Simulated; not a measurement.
# Sr2Cu3S2O2, PBE: a self-consistent calculation at fixed positions

Program: an electronic-structure code (development build), plane waves with its own PAW datasets. The cell is strained, with displaced atoms. It was generated, and needn't be a real material.

## Input

Lengths are in Å, energies in eV and positions fractional. Keys for the starting density, mixing and convergence are left out.

```yaml
crystal:
  lattice:
    - [0.041653, 3.818041, 0.014511]
    - [3.806026, 0.041653, -0.018055]
    - [1.965792, 1.896129, -8.911581]
  atoms:
    - { symbol: Sr, position: [0.585212, 0.601562, 0.812757] }
    - { symbol: Sr, position: [0.416201, 0.411863, 0.179675] }
    - { symbol: Cu, position: [0.999715, 0.040026, 0.983163] }
    - { symbol: S, position: [0.202532, 0.202493, 0.623739] }
    - { symbol: S, position: [0.79954, 0.822093, 0.350641] }
    - { symbol: Cu, position: [0.2838, 0.750539, 0.500075] }
    - { symbol: Cu, position: [0.765786, 0.22066, 0.503568] }
    - { symbol: O, position: [0.044565, 0.472176, 0.977511] }
    - { symbol: O, position: [0.505519, 0.99234, 0.992556] }
kpoints:
  mp_grid: { grid: [5, 5, 2], shift: [0.5, 0.5, 0.0] }
magnetization:
  spin_polarized: false
scf:
  occupations: { method: fermi_dirac }
  lower_state_search: "off"
hamiltonian:
  pseudopotentials: { kind: paw }
  xc: pbe
basis:
  ecutwfc: 420
```

## Result

- Free energy: -29908.0560 eV per cell, -3323.1173 eV per atom (its zero depends on the PAW datasets)
- Energy extrapolated to zero smearing: -29908.0177 eV per cell
- Valence electrons: 101
- k-points at the start of the run: 26
- Spin: not polarised

Electrons near each atom are the smooth valence density's integral over a sphere (radii in Å: Sr 1.40, Cu 1.40, S 1.32, O 0.95). The spheres may overlap, only waves up to 11 Å⁻¹ are summed, and the values aren't ionic charges.

| Atom | Electrons |
|---|---|
| Sr 1 | 8.23 |
| Sr 2 | 8.10 |
| Cu 3 | 19.89 |
| S 4 | 5.76 |
| S 5 | 5.62 |
| Cu 6 | 19.21 |
| Cu 7 | 19.13 |
| O 8 | 5.85 |
| O 9 | 5.72 |

Long-wave Fourier components of the smooth valence density, as its integral over the cell times exp(-iG·r), in electrons:

| h k l | d, Å | Re | Im |
|---|---|---|---|
| 0 0 1 | 8.909 | -6.71 | 3.05 |
| 0 0 2 | 4.455 | 49.7 | 4.11 |
| 1 0 0 | 3.739 | 5.84 | -0.85 |
| 0 1 1 | 3.729 | 6.59 | -3.43 |
| 1 0 1 | 3.727 | 11.3 | 0.77 |
| 0 1 0 | 3.714 | 11.3 | -4.03 |
| 1 0 -1 | 3.223 | 12.1 | -2.96 |
| 0 1 2 | 3.218 | 13.1 | -2.38 |
| 1 0 2 | 3.200 | 9.77 | 2.25 |
| 0 1 -1 | 3.190 | 7.06 | -4.87 |
| 0 0 3 | 2.970 | -11.1 | 8.43 |
| 1 1 1 | 2.725 | -9.60 | -0.48 |
| 1 -1 0 | 2.666 | -9.11 | 13.0 |
| 1 0 -2 | 2.615 | 21.4 | -5.20 |

This state isn't known to be the ground state.
